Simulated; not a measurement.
# Sc2GeAu2, PBE with spin-orbit coupling: a self-consistent calculation at fixed positions

Program: an electronic-structure code (development build), plane waves with its own PAW datasets. The cell is a crystal's, with a point defect. It was generated, and needn't be a real material.

## Input

Lengths are in Å, energies in eV and positions fractional. Keys for the starting density, mixing and convergence are left out.

```yaml
crystal:
  lattice:
    - [2.172283, 3.893537, -0.081437]
    - [-2.109895, 3.857517, 0.014303]
    - [-0.152133, -0.06159, 6.940665]
  atoms:
    - { symbol: Sc, position: [0.977814, 0.015811, 0.984668] }
    - { symbol: Sc, position: [0.033139, 0.999295, 0.499394] }
    - { symbol: Ge, position: [0.66641, 0.678432, 0.798119] }
    - { symbol: Au, position: [0.376576, 0.305654, 0.714361] }
    - { symbol: Au, position: [0.650996, 0.670582, 0.191407] }
kpoints:
  mp_grid: { grid: [5, 5, 3], shift: [0.0, 0.5, 0.0] }
magnetization:
  noncollinear: true
  spin_orbit: true
scf:
  occupations: { method: fermi_dirac, width: 0.0382 }
hamiltonian:
  pseudopotentials: { kind: paw_fr }
  xc: pbe
basis:
  ecutwfc: 420
```

## Result

- Free energy: -34942.7777 eV per cell, -6988.5555 eV per atom (its zero depends on the PAW datasets)
- Energy extrapolated to zero smearing: -34942.7707 eV per cell
- Valence electrons: 74
- k-points at the start of the run: 38
- Spin: spinor wavefunctions, with every site's spin moment under 0.01 μB

Electrons near each atom are the smooth valence density's integral over a sphere (radii in Å: Sc 1.40, Ge 1.40, Au 1.40). The spheres may overlap, only waves up to 11 Å⁻¹ are summed, and the values aren't ionic charges.

| Atom | Electrons |
|---|---|
| Sc 1 | 9.46 |
| Sc 2 | 9.29 |
| Ge 3 | 13.19 |
| Au 4 | 18.02 |
| Au 5 | 17.80 |

Long-wave Fourier components of the smooth valence density, as its integral over the cell times exp(-iG·r), in electrons:

| h k l | d, Å | Re | Im |
|---|---|---|---|
| 0 0 1 | 6.935 | 6.17 | 13.8 |
| 1 1 0 | 3.875 | -3.23 | -10.2 |
| 1 0 0 | 3.771 | -8.87 | 10.4 |
| 0 1 0 | 3.721 | -1.40 | 8.11 |
| 0 0 2 | 3.467 | -16.2 | -7.17 |
| 1 1 -1 | 3.407 | 11.8 | -2.90 |
| 1 0 -1 | 3.380 | -12.0 | 17.0 |
| 1 1 1 | 3.358 | -16.4 | -12.4 |
| 0 1 1 | 3.321 | 10.7 | 6.61 |
| 1 0 1 | 3.249 | 7.43 | 4.51 |
| 0 1 -1 | 3.238 | -15.5 | 10.6 |
| 1 0 -2 | 2.615 | 27.4 | -12.0 |
| 1 1 -2 | 2.606 | 19.9 | 0.54 |
| 0 1 2 | 2.576 | 17.9 | -1.46 |

This state isn't known to be the ground state.
